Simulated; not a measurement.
# Sr2H2Ge2Ga2, PBE: a self-consistent calculation at fixed positions

Program: an electronic-structure code (development build), plane waves with its own PAW datasets. The cell is a slab in vacuum. It was generated, and needn't be a real material.

## Input

Lengths are in Å, energies in eV and positions fractional. Keys for the starting density, mixing and convergence are left out.

```yaml
crystal:
  lattice:
    - [4.93346, 0.0, 0.0]
    - [0.152589, 4.268615, 0.0]
    - [0.0, 0.0, 23.1024192]
  atoms:
    - { symbol: Sr, position: [0.013588, 0.559196, 0.47469171] }
    - { symbol: Sr, position: [0.994129, 0.071949, 0.63207316] }
    - { symbol: H, position: [0.901672, 0.573633, 0.36792684] }
    - { symbol: H, position: [0.896475, 0.067849, 0.52745787] }
    - { symbol: Ge, position: [0.449026, 0.076632, 0.42218854] }
    - { symbol: Ge, position: [0.456132, 0.559393, 0.57820438] }
    - { symbol: Ga, position: [0.571236, 0.56838, 0.37204965] }
    - { symbol: Ga, position: [0.570482, 0.067575, 0.52804321] }
kpoints:
  mp_grid: { grid: [4, 4, 1], shift: [0.5, 0.0, 0.0] }
magnetization:
  spin_polarized: false
scf:
  occupations: { method: fermi_dirac }
  lower_state_search: "off"
hamiltonian:
  pseudopotentials: { kind: paw }
  xc: pbe
efield:
  axis: 3
  dipole_correction: true
basis:
  ecutwfc: 420
```

## Result

- Free energy: -23276.9691 eV per cell, -2909.6211 eV per atom (its zero depends on the PAW datasets)
- Energy extrapolated to zero smearing: -23276.9377 eV per cell
- Valence electrons: 76
- k-points at the start of the run: 8
- Spin: not polarised

Electrons near each atom are the smooth valence density's integral over a sphere (radii in Å: Sr 1.40, H 0.66, Ge 1.40, Ga 1.40). The spheres may overlap, only waves up to 11 Å⁻¹ are summed, and the values aren't ionic charges.

| Atom | Electrons |
|---|---|
| Sr 1 | 8.07 |
| Sr 2 | 7.98 |
| H 3 | 0.65 |
| H 4 | 0.70 |
| Ge 5 | 13.01 |
| Ge 6 | 12.95 |
| Ga 7 | 12.05 |
| Ga 8 | 12.33 |

Long-wave Fourier components of the smooth valence density, as the integral over the cell of the density times exp(-iG·r), in electrons:

| h k l | d, Å | Re | Im |
|---|---|---|---|
| 0 0 1 | 23.102 | -64.2 | -1.91 |
| 0 0 2 | 11.551 | 35.5 | 2.48 |
| 0 0 3 | 7.701 | -5.00 | -0.70 |
| 0 0 4 | 5.776 | -14.0 | -3.22 |
| 1 0 0 | 4.930 | -27.5 | 3.15 |
| 1 0 1 | 4.822 | 26.4 | 6.43 |
| 1 0 -1 | 4.822 | 21.7 | -10.8 |
| 0 0 5 | 4.620 | 17.2 | 7.47 |
| 1 0 2 | 4.535 | -17.4 | -9.83 |
| 1 0 -2 | 4.535 | -12.3 | 10.3 |
| 0 1 0 | 4.269 | -0.79 | -1.48 |
| 0 1 1 | 4.198 | 1.50 | 6.27 |
| 0 1 -1 | 4.198 | -2.69 | -2.48 |
| 1 0 3 | 4.152 | 2.59 | 3.06 |

This state isn't known to be the ground state.
